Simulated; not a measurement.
# Pd2Ta, LDA with spin-orbit coupling: a self-consistent calculation at fixed positions

Program: an electronic-structure code (development build), plane waves with its own PAW datasets. The cell is a known structure type with other elements put in, at an estimated volume. It was generated, and needn't be a real material.

## Input

Lengths are in Å, energies in eV and positions fractional. Keys for the starting density, mixing and convergence are left out.

```yaml
crystal:
  lattice:
    - [4.37154914, 0.0, 0.0]
    - [-2.18577457, 3.78587484, 0.0]
    - [0.0, 0.0, 2.57760848]
  atoms:
    - { symbol: Pd, position: [0.3333, 0.6667, 0.5], spin: 1, spin_axis: [0.0, 0.0, 1.0] }
    - { symbol: Pd, position: [0.6666, 0.3333, 0.5], spin: 1, spin_axis: [0.0, 0.0, 1.0] }
    - { symbol: Ta, position: [0.0, 0.0, 0.0] }
kpoints:
  mp_grid: { grid: [5, 5, 7], shift: [0.0, 0.0, 0.5] }
magnetization:
  noncollinear: true
  spin_orbit: true
scf:
  occupations: { method: fermi_dirac }
hamiltonian:
  pseudopotentials: { kind: paw_fr }
  xc: lda
basis:
  ecutwfc: 420
```

## Result

- Free energy: -23398.1997 eV per cell, -7799.3999 eV per atom (its zero depends on the PAW datasets)
- Energy extrapolated to zero smearing: -23398.1727 eV per cell
- Valence electrons: 49
- k-points at the start of the run: 60
- Spin: spinor wavefunctions, with every site's spin moment under 0.01 μB

Electrons near each atom are the smooth valence density's integral over a sphere (radii in Å: Pd 1.40, Ta 1.40). The spheres may overlap, only waves up to 11 Å⁻¹ are summed, and the values aren't ionic charges.

| Atom | Electrons |
|---|---|
| Pd 1 | 17.81 |
| Pd 2 | 17.81 |
| Ta 3 | 11.48 |

Long-wave Fourier components of the smooth valence density, as the integral over the cell of the density times exp(-iG·r), in electrons:

| h k l | d, Å | Re | Im |
|---|---|---|---|
| 0 1 0 | 3.786 | -5.27 | 0.00 |
| 1 0 0 | 3.786 | -5.27 | 0.00 |
| 1 -1 0 | 3.786 | -5.27 | 0.00 |
| 0 0 1 | 2.578 | -15.0 | 0.00 |
| 1 1 0 | 2.186 | 20.8 | 0.01 |
| 1 -2 0 | 2.186 | 20.8 | 0.01 |
| 2 -1 0 | 2.186 | 20.8 | 0.01 |
| 0 1 1 | 2.131 | 11.9 | 0.00 |
| 0 1 -1 | 2.131 | 11.9 | 0.00 |
| 1 0 1 | 2.131 | 11.9 | 0.00 |
| 1 0 -1 | 2.131 | 11.9 | 0.00 |
| 1 -1 1 | 2.131 | 11.9 | 0.00 |
| 1 -1 -1 | 2.131 | 11.9 | 0.00 |
| 0 2 0 | 1.893 | -3.64 | 0.00 |

This state isn't known to be the ground state.
